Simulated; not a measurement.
# SiS4TeLi2, a composed functional: a self-consistent calculation at fixed positions

Program: an electronic-structure code (development build), plane waves with its own PAW datasets. The cell is a known structure type with other elements put in, at an estimated volume. It was generated, and needn't be a real material.

## Input

Lengths are in Å, energies in eV and positions fractional. Keys for the starting density, mixing and convergence are left out.

```yaml
crystal:
  lattice:
    - [-3.255174, 3.255174, 3.85675]
    - [3.255174, -3.255174, 3.85675]
    - [3.255174, 3.255174, -3.85675]
  atoms:
    - { symbol: Si, position: [0.5, 0.5, 0.0] }
    - { symbol: S, position: [0.14205, 0.53335, 0.0] }
    - { symbol: S, position: [0.46665, 0.46665, 0.6087] }
    - { symbol: S, position: [0.53335, 0.14205, 0.0] }
    - { symbol: S, position: [0.85795, 0.85795, 0.3913] }
    - { symbol: Te, position: [0.0, 0.0, 0.0] }
    - { symbol: Li, position: [0.75, 0.25, 0.5] }
    - { symbol: Li, position: [0.25, 0.75, 0.5] }
kpoints:
  mp_grid: { grid: [2, 2, 2], shift: [0, 0, 0] }
magnetization:
  spin_polarized: false
scf:
  occupations: { method: fermi_dirac }
hamiltonian:
  pseudopotentials: { kind: paw }
  xc: { exchange: pbe, correlation: pbe, exx: { coeff: 0.441 } }
basis:
  ecutwfc: 420
```

## Result

The hybrid ran on the mesh above. Its free energy and density were then corrected to a 4×4×4 mesh, by adding the change that a PBE run showed between the two meshes.

- Free energy: -11650.7831 eV per cell, -1456.3479 eV per atom (its zero depends on the PAW datasets)
- Valence electrons: 50
- k-points at the start of the run: 4
- Spin: not polarised

Electrons near each atom are the smooth valence density's integral over a sphere (radii in Å: Si 1.40, S 1.32, Te 1.40, Li 1.40). The spheres may overlap, only waves up to 11 Å⁻¹ are summed, and the values aren't ionic charges.

| Atom | Electrons |
|---|---|
| Si 1 | 3.76 |
| S 2 | 5.35 |
| S 3 | 5.35 |
| S 4 | 5.35 |
| S 5 | 5.35 |
| Te 6 | 13.70 |
| Li 7 | 2.81 |
| Li 8 | 2.81 |

Long-wave Fourier components of the smooth valence density, as its integral over the cell times exp(-iG·r), in electrons:

| h k l | d, Å | Re | Im |
|---|---|---|---|
| 0 1 0 | 4.975 | 7.22 | 0.00 |
| 0 1 -1 | 4.975 | 7.22 | 0.00 |
| 1 0 0 | 4.975 | 7.22 | 0.00 |
| 1 0 -1 | 4.975 | 7.22 | 0.00 |
| 0 0 1 | 4.604 | 11.8 | 0.00 |
| 1 -1 0 | 4.604 | 11.8 | 0.00 |
| 1 1 -1 | 3.857 | 1.95 | 0.00 |
| 1 -1 1 | 3.255 | 5.58 | 0.00 |
| 1 -1 -1 | 3.255 | 5.58 | 0.00 |
| 0 2 -1 | 2.956 | 13.3 | -8.16 |
| 1 1 0 | 2.956 | 13.3 | 8.16 |
| 1 1 -2 | 2.956 | 13.3 | 8.16 |
| 2 0 -1 | 2.956 | 13.3 | -8.16 |
| 0 1 -2 | 2.724 | 8.98 | -4.56 |

This state isn't known to be the ground state.
